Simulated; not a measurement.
# S6C4H6, PBE: a self-consistent calculation at fixed positions

Program: an electronic-structure code (development build), plane waves with its own PAW datasets. The cell is a crystal's, with a point defect. It was generated, and needn't be a real material.

## Input

Lengths are in Å, energies in eV and positions fractional. Keys for the starting density, mixing and convergence are left out.

```yaml
crystal:
  lattice:
    - [4.957576, 0.043311, -0.01853]
    - [-1.328631, 7.192342, -0.0375]
    - [-0.88976, -0.509907, 7.230251]
  atoms:
    - { symbol: S, position: [0.719187, 0.627948, 0.290371] }
    - { symbol: S, position: [0.264963, 0.388721, 0.700846] }
    - { symbol: S, position: [0.713621, 0.398811, 0.21582] }
    - { symbol: S, position: [0.291844, 0.607055, 0.766518] }
    - { symbol: S, position: [0.548836, 0.250965, 0.375847] }
    - { symbol: S, position: [0.451886, 0.745934, 0.63635] }
    - { symbol: C, position: [0.467202, 0.380859, 0.509534] }
    - { symbol: C, position: [0.528304, 0.603291, 0.480551] }
    - { symbol: H, position: [0.859061, 0.811429, 0.192184] }
    - { symbol: C, position: [0.130644, 0.194535, 0.809849] }
    - { symbol: H, position: [0.712726, 0.889496, 0.147828] }
    - { symbol: H, position: [0.287811, 0.08814, 0.85011] }
    - { symbol: H, position: [0.978562, 0.749382, 0.073641] }
    - { symbol: H, position: [0.044401, 0.25465, 0.932239] }
    - { symbol: H, position: [0.078519, 0.899176, 0.284667] }
    - { symbol: C, position: [0.943705, 0.10869, 0.708251] }
kpoints:
  mp_grid: { grid: [4, 3, 3], shift: [0.5, 0.0, 0.5] }
magnetization:
  spin_polarized: true
scf:
  occupations: { method: fermi_dirac, width: 0.0148 }
hamiltonian:
  pseudopotentials: { kind: paw }
  xc: pbe
total_charge: 1
basis:
  ecutwfc: 420
```

## Result

- Free energy: -6482.7847 eV per cell, -405.1740 eV per atom (its zero depends on the PAW datasets)
- Energy extrapolated to zero smearing: -6482.7847 eV per cell
- Valence electrons: 57
- k-points at the start of the run: 18
- Spin: collinear
- Total spin moment of the cell: about 1.0 μB

Electrons near each atom are the smooth valence density's integral over a sphere (radii in Å: S 1.32, C 1.06, H 0.66). The spheres may overlap, only waves up to 11 Å⁻¹ are summed, and the values aren't ionic charges. The spin moments are the program's own, from other spheres that don't overlap.

| Atom | Electrons | Spin moment, μB |
|---|---|---|
| S 1 | 6.26 | -0.01 |
| S 2 | 6.81 | 0.00 |
| S 3 | 6.42 | -0.02 |
| S 4 | 7.14 | 0.02 |
| S 5 | 6.51 | -0.01 |
| S 6 | 6.62 | 0.01 |
| C 7 | 4.47 | 0.01 |
| C 8 | 4.25 | -0.05 |
| H 9 | 0.69 | -0.01 |
| C 10 | 5.11 | 0.00 |
| H 11 | 0.60 | 0.08 |
| H 12 | 0.67 | 0.00 |
| H 13 | 0.54 | 0.12 |
| H 14 | 0.76 | 0.02 |
| H 15 | 0.50 | 0.21 |
| C 16 | 4.24 | 0.00 |

Long-wave Fourier components of the smooth valence density, as its integral over the cell times exp(-iG·r), in electrons:

| h k l | d, Å | Re | Im |
|---|---|---|---|
| 0 0 1 | 7.224 | -12.1 | 5.00 |
| 0 1 0 | 7.183 | -14.5 | -3.67 |
| 0 1 -1 | 5.297 | 4.17 | -2.39 |
| 0 1 1 | 4.912 | 8.10 | 2.58 |
| 1 0 0 | 4.837 | -9.77 | -0.96 |
| 1 -1 0 | 4.398 | 12.5 | 3.47 |
| 1 0 -1 | 4.301 | -7.03 | -3.95 |
| 1 -1 -1 | 3.896 | 15.5 | -2.83 |
| 1 0 1 | 3.786 | 28.1 | 3.16 |
| 1 1 0 | 3.712 | 7.62 | -2.24 |
| 1 -1 1 | 3.632 | -22.0 | 1.60 |
| 0 0 2 | 3.612 | -12.0 | -0.58 |
| 0 2 0 | 3.592 | -6.02 | -3.33 |
| 1 1 -1 | 3.514 | -5.19 | -2.47 |

This state isn't known to be the ground state.
